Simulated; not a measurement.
# Si3Sm2Co2, PBE: a self-consistent calculation at fixed positions

Program: an electronic-structure code (development build), plane waves with its own PAW datasets. The cell is a crystal's, with a point defect. It was generated, and needn't be a real material.

## Input

Lengths are in Å, energies in eV and positions fractional. Keys for the starting density, mixing and convergence are left out.

```yaml
crystal:
  lattice:
    - [4.066248, -0.018065, 0.059148]
    - [2.069517, -8.014115, -0.017951]
    - [-0.058138, -0.023187, -4.012416]
  atoms:
    - { symbol: Si, position: [0.22335, 0.480246, 0.221998] }
    - { symbol: Si, position: [0.742144, 0.529521, 0.725294] }
    - { symbol: Sm, position: [0.105173, 0.786669, 0.747502] }
    - { symbol: Sm, position: [0.90163, 0.206026, 0.221236] }
    - { symbol: Si, position: [0.572753, 0.883497, 0.262313] }
    - { symbol: Co, position: [0.70775, 0.611992, 0.259565] }
    - { symbol: Co, position: [0.304075, 0.369405, 0.770489] }
kpoints:
  mp_grid: { grid: [5, 3, 5], shift: [0.0, 0.0, 0.5] }
magnetization:
  spin_polarized: false
scf:
  occupations: { method: fermi_dirac }
  lower_state_search: "off"
hamiltonian:
  pseudopotentials: { kind: paw }
  xc: pbe
basis:
  ecutwfc: 420
```

## Result

- Free energy: -28642.2022 eV per cell, -4091.7432 eV per atom (its zero depends on the PAW datasets)
- Energy extrapolated to zero smearing: -28641.4112 eV per cell
- Valence electrons: 78
- k-points at the start of the run: 38
- Spin: not polarised

Electrons near each atom are the smooth valence density's integral over a sphere (radii in Å: Si 1.40, Sm 1.40, Co 1.39). The spheres may overlap, only waves up to 11 Å⁻¹ are summed, and the values aren't ionic charges.

| Atom | Electrons |
|---|---|
| Si 1 | 4.16 |
| Si 2 | 4.12 |
| Sm 3 | 13.81 |
| Sm 4 | 13.68 |
| Si 5 | 3.41 |
| Co 6 | 17.66 |
| Co 7 | 17.07 |

Long-wave Fourier components of the smooth valence density, as its integral over the cell times exp(-iG·r), in electrons:

| h k l | d, Å | Re | Im |
|---|---|---|---|
| 0 1 0 | 8.004 | -20.4 | 1.32 |
| 0 0 1 | 4.011 | 2.67 | -2.00 |
| 0 2 0 | 4.002 | -13.9 | 1.14 |
| 1 1 0 | 3.949 | 1.39 | -0.81 |
| 1 0 0 | 3.931 | 7.29 | 0.82 |
| 0 1 1 | 3.603 | -0.28 | -4.47 |
| 0 1 -1 | 3.569 | -0.32 | -3.46 |
| 1 2 0 | 3.248 | 17.2 | 0.77 |
| 1 -1 0 | 3.219 | 15.5 | -0.69 |
| 1 0 -1 | 2.852 | -30.8 | -1.21 |
| 1 1 -1 | 2.850 | 31.3 | 0.90 |
| 0 2 1 | 2.850 | -32.0 | -1.86 |
| 0 2 -1 | 2.816 | 29.1 | 4.99 |
| 1 1 1 | 2.779 | -29.5 | 1.88 |

This state isn't known to be the ground state.
